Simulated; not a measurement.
# O2S2La2Cu2, a composed functional: a self-consistent calculation at fixed positions

Program: an electronic-structure code (development build), plane waves with its own PAW datasets. The cell is strained, with displaced atoms. It was generated, and needn't be a real material.

## Input

Lengths are in Å, energies in eV and positions fractional. Keys for the starting density, mixing and convergence are left out.

```yaml
crystal:
  lattice:
    - [3.931929, 0.00047, -0.002721]
    - [0.00047, 3.925396, -0.000535]
    - [-0.005799, -0.001139, 8.363989]
  atoms:
    - { symbol: O, position: [0.284153, 0.7784, 0.991089] }
    - { symbol: O, position: [0.759242, 0.250488, 0.993832] }
    - { symbol: S, position: [0.204785, 0.203269, 0.677435] }
    - { symbol: S, position: [0.730193, 0.719403, 0.31921] }
    - { symbol: La, position: [0.198997, 0.334314, 0.131598] }
    - { symbol: La, position: [0.768138, 0.767802, 0.868565] }
    - { symbol: Cu, position: [0.295047, 0.742603, 0.503509] }
    - { symbol: Cu, position: [0.798761, 0.218609, 0.524258] }
kpoints:
  mp_grid: { grid: [3, 3, 2], shift: [0, 0, 0] }
magnetization:
  spin_polarized: false
scf:
  occupations: { method: fermi_dirac }
hamiltonian:
  pseudopotentials: { kind: paw }
  xc:
    exchange: pbe
    correlation: pbe
    exx: [{ coeff: 0.246, omega: 1.17 }, { coeff: 0.135 }]
basis:
  ecutwfc: 420
```

## Result

The hybrid ran on the mesh above. Its free energy and density were then corrected to a 5×5×2 mesh, by adding the change that a PBE run showed between the two meshes.

- Free energy: -28705.0818 eV per cell, -3588.1352 eV per atom (its zero depends on the PAW datasets)
- Valence electrons: 84
- k-points at the start of the run: 10
- Spin: not polarised

Electrons near each atom are the smooth valence density's integral over a sphere (radii in Å: O 0.95, S 1.32, La 1.40, Cu 1.40). The spheres may overlap, only waves up to 11 Å⁻¹ are summed, and the values aren't ionic charges.

| Atom | Electrons |
|---|---|
| O 1 | 5.87 |
| O 2 | 5.89 |
| S 3 | 5.63 |
| S 4 | 5.42 |
| La 5 | 8.52 |
| La 6 | 8.55 |
| Cu 7 | 18.57 |
| Cu 8 | 18.74 |

Long-wave Fourier components of the smooth valence density, as the integral over the cell of the density times exp(-iG·r), in electrons:

| h k l | d, Å | Re | Im |
|---|---|---|---|
| 0 0 1 | 8.364 | -16.6 | 3.67 |
| 0 0 2 | 4.182 | 36.5 | -4.74 |
| 1 0 0 | 3.932 | 2.70 | 0.41 |
| 0 1 0 | 3.925 | 1.38 | 1.10 |
| 1 0 -1 | 3.560 | 3.47 | -0.51 |
| 1 0 1 | 3.557 | -3.09 | 1.65 |
| 0 1 -1 | 3.554 | -3.74 | -4.46 |
| 0 1 1 | 3.553 | -2.23 | 4.32 |
| 1 0 -2 | 2.867 | 6.39 | 1.91 |
| 1 0 2 | 2.863 | -8.19 | -3.48 |
| 0 1 -2 | 2.862 | 17.1 | 0.00 |
| 0 1 2 | 2.862 | -11.5 | 1.32 |
| 0 0 3 | 2.788 | -19.3 | 8.61 |
| 1 1 0 | 2.778 | 25.1 | -7.30 |

This state isn't known to be the ground state.
